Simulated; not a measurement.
# Al4Zn2Cu8, a composed functional: a self-consistent calculation at fixed positions

Program: an electronic-structure code (development build), plane waves with its own PAW datasets. The cell is a known structure type with other elements put in, at an estimated volume. It was generated, and needn't be a real material.

## Input

Lengths are in Å, energies in eV and positions fractional. Keys for the starting density, mixing and convergence are left out.

```yaml
crystal:
  lattice:
    - [0.0, 4.554865, 4.554865]
    - [4.554865, 0.0, 4.554865]
    - [4.554865, 4.554865, 0.0]
  atoms:
    - { symbol: Al, position: [0.0, 0.0, 0.0] }
    - { symbol: Al, position: [0.5, 0.0, 0.0] }
    - { symbol: Al, position: [0.0, 0.0, 0.5] }
    - { symbol: Al, position: [0.0, 0.5, 0.0] }
    - { symbol: Zn, position: [0.375, 0.375, 0.375] }
    - { symbol: Zn, position: [0.625, 0.625, 0.625] }
    - { symbol: Cu, position: [0.235, 0.235, 0.235] }
    - { symbol: Cu, position: [0.205, 0.765, 0.765] }
    - { symbol: Cu, position: [0.235, 0.235, 0.795] }
    - { symbol: Cu, position: [0.765, 0.205, 0.765] }
    - { symbol: Cu, position: [0.795, 0.235, 0.235] }
    - { symbol: Cu, position: [0.765, 0.765, 0.765] }
    - { symbol: Cu, position: [0.235, 0.795, 0.235] }
    - { symbol: Cu, position: [0.765, 0.765, 0.205] }
kpoints:
  mp_grid: { grid: [4, 4, 4], shift: [0.0, 0.0, 0.0] }
magnetization:
  spin_polarized: false
scf:
  occupations: { method: gaussian, width: 0.0402 }
  lower_state_search: "off"
hamiltonian:
  pseudopotentials: { kind: paw }
  xc: { exchange: r2scan, correlation: pbe }
basis:
  ecutwfc: 500
```

## Result

- Free energy: -61840.1298 eV per cell, -4417.1521 eV per atom (its zero depends on the PAW datasets)
- Energy extrapolated to zero smearing: -61840.1264 eV per cell
- Valence electrons: 188
- k-points at the start of the run: 8
- Spin: not polarised

Electrons near each atom are the smooth valence density's integral over a sphere (radii in Å: Al 1.40, Zn 1.40, Cu 1.40). The spheres may overlap, only waves up to 11 Å⁻¹ are summed, and the values aren't ionic charges.

| Atom | Electrons |
|---|---|
| Al 1 | 3.46 |
| Al 2 | 3.46 |
| Al 3 | 3.46 |
| Al 4 | 3.46 |
| Zn 5 | 11.68 |
| Zn 6 | 11.68 |
| Cu 7 | 19.13 |
| Cu 8 | 19.13 |
| Cu 9 | 19.13 |
| Cu 10 | 19.13 |
| Cu 11 | 19.13 |
| Cu 12 | 19.13 |
| Cu 13 | 19.13 |
| Cu 14 | 19.13 |

Long-wave Fourier components of the smooth valence density, as its integral over the cell times exp(-iG·r), in electrons:

| h k l | d, Å | Re | Im |
|---|---|---|---|
| 0 0 1 | 5.260 | 8.19 | 0.00 |
| 0 1 0 | 5.260 | 8.19 | 0.00 |
| 1 0 0 | 5.260 | 8.19 | 0.00 |
| 1 1 1 | 5.260 | -8.19 | 0.00 |
| 1 2 1 | 3.221 | -21.7 | 0.00 |
| 2 1 1 | 3.221 | -21.7 | 0.00 |
| 0 1 -1 | 3.221 | 21.7 | 0.00 |
| 1 0 -1 | 3.221 | 21.7 | 0.00 |
| 1 1 2 | 3.221 | -21.7 | 0.00 |
| 1 -1 0 | 3.221 | 21.7 | 0.00 |
| 0 1 2 | 2.747 | 6.38 | 0.00 |
| 0 2 1 | 2.747 | 6.38 | 0.00 |
| 1 0 2 | 2.747 | 6.38 | 0.00 |
| 1 1 -1 | 2.747 | -6.38 | 0.00 |

This state isn't known to be the ground state.
